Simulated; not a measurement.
# Ba2Mo2O8, a composed functional: a self-consistent calculation at fixed positions

Program: an electronic-structure code (development build), plane waves with its own PAW datasets. The cell matches entry 2300459 of the Crystallography Open Database, at 0.970 times its volume per atom.

## Input

Lengths are in Å, energies in eV and positions fractional. Keys for the starting density, mixing and convergence are left out.

```yaml
crystal:
  lattice:
    - [-2.76389126, 2.76389126, 6.34909791]
    - [2.76389126, -2.76389126, 6.34909791]
    - [2.76389126, 2.76389126, -6.34909791]
  atoms:
    - { symbol: Ba, position: [0.875, 0.625, 0.25] }
    - { symbol: Ba, position: [0.125, 0.375, 0.75] }
    - { symbol: Mo, position: [0.375, 0.125, 0.25] }
    - { symbol: Mo, position: [0.625, 0.875, 0.75] }
    - { symbol: O, position: [0.18532, 0.27827, 0.36367] }
    - { symbol: O, position: [0.77827, 0.9146, 0.09295] }
    - { symbol: O, position: [0.4146, 0.82165, 0.13633] }
    - { symbol: O, position: [0.32165, 0.68532, 0.40705] }
    - { symbol: O, position: [0.81468, 0.72173, 0.63633] }
    - { symbol: O, position: [0.22173, 0.0854, 0.90705] }
    - { symbol: O, position: [0.5854, 0.17835, 0.86367] }
    - { symbol: O, position: [0.67835, 0.31468, 0.59295] }
kpoints:
  mp_grid: { grid: [4, 4, 5], shift: [0.0, 0.0, 0.0] }
magnetization:
  spin_polarized: false
scf:
  occupations: { method: cold, width: 0.0254 }
  lower_state_search: "off"
hamiltonian:
  pseudopotentials: { kind: paw }
  xc: { exchange: r2scan, correlation: pbesol }
basis:
  ecutwfc: 500
```

## Result

- Free energy: -26469.8135 eV per cell, -2205.8178 eV per atom (its zero depends on the PAW datasets)
- Energy extrapolated to zero smearing: -26469.8135 eV per cell
- Valence electrons: 96
- k-points at the start of the run: 42
- Spin: not polarised

Electrons near each atom are the smooth valence density's integral over a sphere (radii in Å: Ba 1.40, Mo 1.40, O 0.95). The spheres may overlap, only waves up to 11 Å⁻¹ are summed, and the values aren't ionic charges.

| Atom | Electrons |
|---|---|
| Ba 1 | 7.34 |
| Ba 2 | 7.34 |
| Mo 3 | 15.26 |
| Mo 4 | 15.26 |
| O 5 | 5.87 |
| O 6 | 5.87 |
| O 7 | 5.87 |
| O 8 | 5.87 |
| O 9 | 5.87 |
| O 10 | 5.87 |
| O 11 | 5.87 |
| O 12 | 5.87 |

Long-wave Fourier components of the smooth valence density, as its integral over the cell times exp(-iG·r), in electrons:

| h k l | d, Å | Re | Im |
|---|---|---|---|
| 0 1 0 | 5.068 | 14.0 | 0.00 |
| 0 1 -1 | 5.068 | 14.0 | 0.00 |
| 1 0 0 | 5.068 | -14.0 | 0.00 |
| 1 0 -1 | 5.068 | 14.0 | 0.00 |
| 1 2 -2 | 3.361 | 16.1 | 0.00 |
| 1 2 -1 | 3.361 | -16.1 | 0.00 |
| 2 1 -2 | 3.361 | -16.1 | 0.00 |
| 2 1 -1 | 3.361 | -16.1 | 0.00 |
| 0 2 -1 | 3.329 | 26.9 | 0.00 |
| 1 1 0 | 3.329 | -26.9 | 0.00 |
| 1 1 -2 | 3.329 | 26.9 | 0.00 |
| 2 0 -1 | 3.329 | -26.9 | 0.00 |
| 2 2 -2 | 3.175 | -11.7 | 0.00 |
| 1 -1 1 | 2.764 | -5.35 | 0.00 |

This state isn't known to be the ground state.
